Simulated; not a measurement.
# LaB4C4, r2SCAN with spin-orbit coupling: a self-consistent calculation at fixed positions

Program: an electronic-structure code (development build), plane waves with its own PAW datasets. The cell is a crystal's, with a point defect. It was generated, and needn't be a real material.

## Input

Lengths are in Å, energies in eV and positions fractional. Keys for the starting density, mixing and convergence are left out.

```yaml
crystal:
  lattice:
    - [5.488203, -0.011659, -0.001636]
    - [-0.011659, 5.503798, 0.001606]
    - [-0.001199, 0.001177, 4.021195]
  atoms:
    - { symbol: La, position: [0.505195, 0.506204, 0.022377] }
    - { symbol: B, position: [0.375458, 0.864512, 0.519545] }
    - { symbol: B, position: [0.132158, 0.374321, 0.512837] }
    - { symbol: B, position: [0.637005, 0.133168, 0.512161] }
    - { symbol: B, position: [0.878748, 0.635179, 0.456999] }
    - { symbol: C, position: [0.165964, 0.646254, 0.493419] }
    - { symbol: C, position: [0.337403, 0.163416, 0.533823] }
    - { symbol: C, position: [0.854068, 0.324313, 0.49724] }
    - { symbol: C, position: [0.663096, 0.826669, 0.488856] }
kpoints:
  mp_grid: { grid: [4, 3, 5], shift: [0.0, 0.0, 0.0] }
magnetization:
  noncollinear: true
  spin_orbit: true
scf:
  occupations: { method: fermi_dirac }
hamiltonian:
  pseudopotentials: { kind: paw_fr }
  xc: r2scan
basis:
  ecutwfc: 500
```

## Result

- Free energy: -7882.4796 eV per cell, -875.8311 eV per atom (its zero depends on the PAW datasets)
- Energy extrapolated to zero smearing: -7882.4343 eV per cell
- Valence electrons: 39
- k-points at the start of the run: 31
- Spin: spinor wavefunctions, with every site's spin moment under 0.01 μB

Electrons near each atom are the smooth valence density's integral over a sphere (radii in Å: La 1.40, B 1.15, C 1.06). The spheres may overlap, only waves up to 11 Å⁻¹ are summed, and the values aren't ionic charges.

| Atom | Electrons |
|---|---|
| La 1 | 8.15 |
| B 2 | 3.39 |
| B 3 | 3.79 |
| B 4 | 3.37 |
| B 5 | 3.44 |
| C 6 | 4.23 |
| C 7 | 4.03 |
| C 8 | 4.09 |
| C 9 | 4.11 |

Long-wave Fourier components of the smooth valence density, as its integral over the cell times exp(-iG·r), in electrons:

| h k l | d, Å | Re | Im |
|---|---|---|---|
| 0 1 0 | 5.504 | -7.95 | 0.18 |
| 1 0 0 | 5.488 | -7.25 | 0.01 |
| 0 0 1 | 4.021 | -13.8 | -0.57 |
| 1 -1 0 | 3.894 | -0.56 | 1.05 |
| 1 1 0 | 3.878 | -0.96 | -0.27 |
| 0 1 1 | 3.248 | -3.04 | 1.56 |
| 0 1 -1 | 3.246 | -5.14 | -1.06 |
| 1 0 -1 | 3.245 | -5.67 | 0.35 |
| 1 0 1 | 3.243 | -3.65 | 0.31 |
| 1 -1 -1 | 2.799 | 7.80 | -0.36 |
| 1 -1 1 | 2.796 | 8.15 | -1.25 |
| 1 1 -1 | 2.791 | 8.07 | 0.28 |
| 1 1 1 | 2.791 | 8.16 | -0.97 |
| 0 2 0 | 2.752 | -1.16 | -0.75 |

This state isn't known to be the ground state.
